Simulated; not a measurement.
# Hf2Zn, a composed functional: a self-consistent calculation at fixed positions

Program: an electronic-structure code (development build), plane waves with its own PAW datasets. The cell is a known structure type with other elements put in, then strained and with its atoms displaced. It was generated, and needn't be a real material.

## Input

Lengths are in Å, energies in eV and positions fractional. Keys for the starting density, mixing and convergence are left out.

```yaml
crystal:
  lattice:
    - [0.010472, 3.080728, -0.062114]
    - [3.258461, 0.010472, 0.055585]
    - [1.536843, 1.654692, -5.500124]
  atoms:
    - { symbol: Hf, position: [0.410562, 0.438817, 0.273631] }
    - { symbol: Hf, position: [0.602587, 0.594012, 0.683964] }
    - { symbol: Zn, position: [0.994968, 0.032877, 0.019771] }
kpoints:
  mp_grid: { grid: [6, 6, 4], shift: [0.5, 0.0, 0.0] }
magnetization:
  spin_polarized: false
scf:
  occupations: { method: fermi_dirac }
  lower_state_search: "off"
hamiltonian:
  pseudopotentials: { kind: paw }
  xc:
    exchange: { pbe: { weight: 1.0, kappa: 0.529, mu: 0.1988 } }
    correlation: { pbe: { weight: 1.0, beta: 0.0619 } }
basis:
  ecutwfc: 420
```

## Result

- Free energy: -34677.1238 eV per cell, -11559.0413 eV per atom (its zero depends on the PAW datasets)
- Energy extrapolated to zero smearing: -34677.0903 eV per cell
- Valence electrons: 64
- k-points at the start of the run: 72
- Spin: not polarised

Electrons near each atom are the smooth valence density's integral over a sphere (radii in Å: Hf 1.40, Zn 1.40). The spheres may overlap, only waves up to 11 Å⁻¹ are summed, and the values aren't ionic charges.

| Atom | Electrons |
|---|---|
| Hf 1 | 24.22 |
| Hf 2 | 24.06 |
| Zn 3 | 11.80 |

Long-wave Fourier components of the smooth valence density, as its integral over the cell times exp(-iG·r), in electrons:

| h k l | d, Å | Re | Im |
|---|---|---|---|
| 0 0 1 | 5.491 | -1.99 | -3.02 |
| 0 1 0 | 3.153 | -23.1 | 1.46 |
| 0 1 1 | 3.093 | 0.92 | -2.99 |
| 1 0 1 | 2.996 | -2.49 | -1.75 |
| 1 0 0 | 2.934 | -19.8 | 1.41 |
| 0 0 2 | 2.745 | -18.8 | -9.26 |
| 0 1 -1 | 2.477 | 27.7 | -5.51 |
| 1 0 2 | 2.404 | 35.6 | 4.94 |
| 0 1 2 | 2.392 | 35.2 | 1.50 |
| 1 0 -1 | 2.311 | 28.4 | -2.69 |
| 1 1 1 | 2.246 | 26.5 | -2.26 |
| 1 -1 0 | 2.229 | 33.7 | 3.31 |
| 1 -1 1 | 2.104 | 2.36 | -0.06 |
| 1 1 2 | 2.083 | -15.8 | -5.32 |

This state isn't known to be the ground state.
